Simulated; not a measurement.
# Ag2, r2SCAN: a self-consistent calculation at fixed positions

Program: an electronic-structure code (development build), plane waves with its own PAW datasets. The system is an isolated atom, molecule or cluster in a periodic box.

## Input

Lengths are in Å, energies in eV and positions fractional. Keys for the starting density, mixing and convergence are left out.

```yaml
crystal:
  lattice:
    - [12.547167, 0.0, 0.0]
    - [0.0, 11.422536, 0.0]
    - [0.0, 0.0, 12.651969]
  atoms:
    - { symbol: Ag, position: [0.01383, 0.432132, 0.572872] }
    - { symbol: Ag, position: [0.066102, 0.660866, 0.652987] }
kpoints:
  mp_grid: { grid: [1, 1, 1], shift: [0.0, 0.0, 0.0] }
magnetization:
  spin_polarized: false
scf:
  occupations: { method: fermi_dirac }
  lower_state_search: "off"
hamiltonian:
  pseudopotentials: { kind: paw }
  xc: r2scan
basis:
  ecutwfc: 500
```

## Result

- Free energy: -15203.6148 eV per cell, -7601.8074 eV per atom (its zero depends on the PAW datasets)
- Energy extrapolated to zero smearing: -15203.6147 eV per cell
- Valence electrons: 38
- k-points at the start of the run: 1
- Spin: not polarised

Electrons near each atom are the smooth valence density's integral over a sphere (radii in Å: Ag 1.40). The spheres may overlap, only waves up to 11 Å⁻¹ are summed, and the values aren't ionic charges.

| Atom | Electrons |
|---|---|
| Ag 1 | 17.84 |
| Ag 2 | 17.84 |

Long-wave Fourier components of the smooth valence density, as its integral over the cell times exp(-iG·r), in electrons:

| h k l | d, Å | Re | Im |
|---|---|---|---|
| 0 0 1 | 12.652 | -27.2 | 23.4 |
| 1 0 0 | 12.547 | 35.3 | -9.07 |
| 0 1 0 | 11.422 | -26.7 | 8.02 |
| 1 0 1 | 8.909 | -18.9 | 27.1 |
| 1 0 -1 | 8.909 | -32.2 | -15.9 |
| 0 1 1 | 8.478 | 11.0 | -17.3 |
| 0 1 -1 | 8.478 | 29.3 | 13.0 |
| 1 1 0 | 8.447 | -19.7 | 11.9 |
| 1 -1 0 | 8.447 | -30.5 | -1.25 |
| 1 1 1 | 7.025 | 4.71 | -14.3 |
| 1 1 -1 | 7.025 | 27.9 | 4.68 |
| 1 -1 1 | 7.025 | 26.2 | -20.7 |
| 1 -1 -1 | 7.025 | 17.8 | 16.6 |
| 0 0 2 | 6.326 | 4.55 | -29.7 |

This state isn't known to be the ground state.
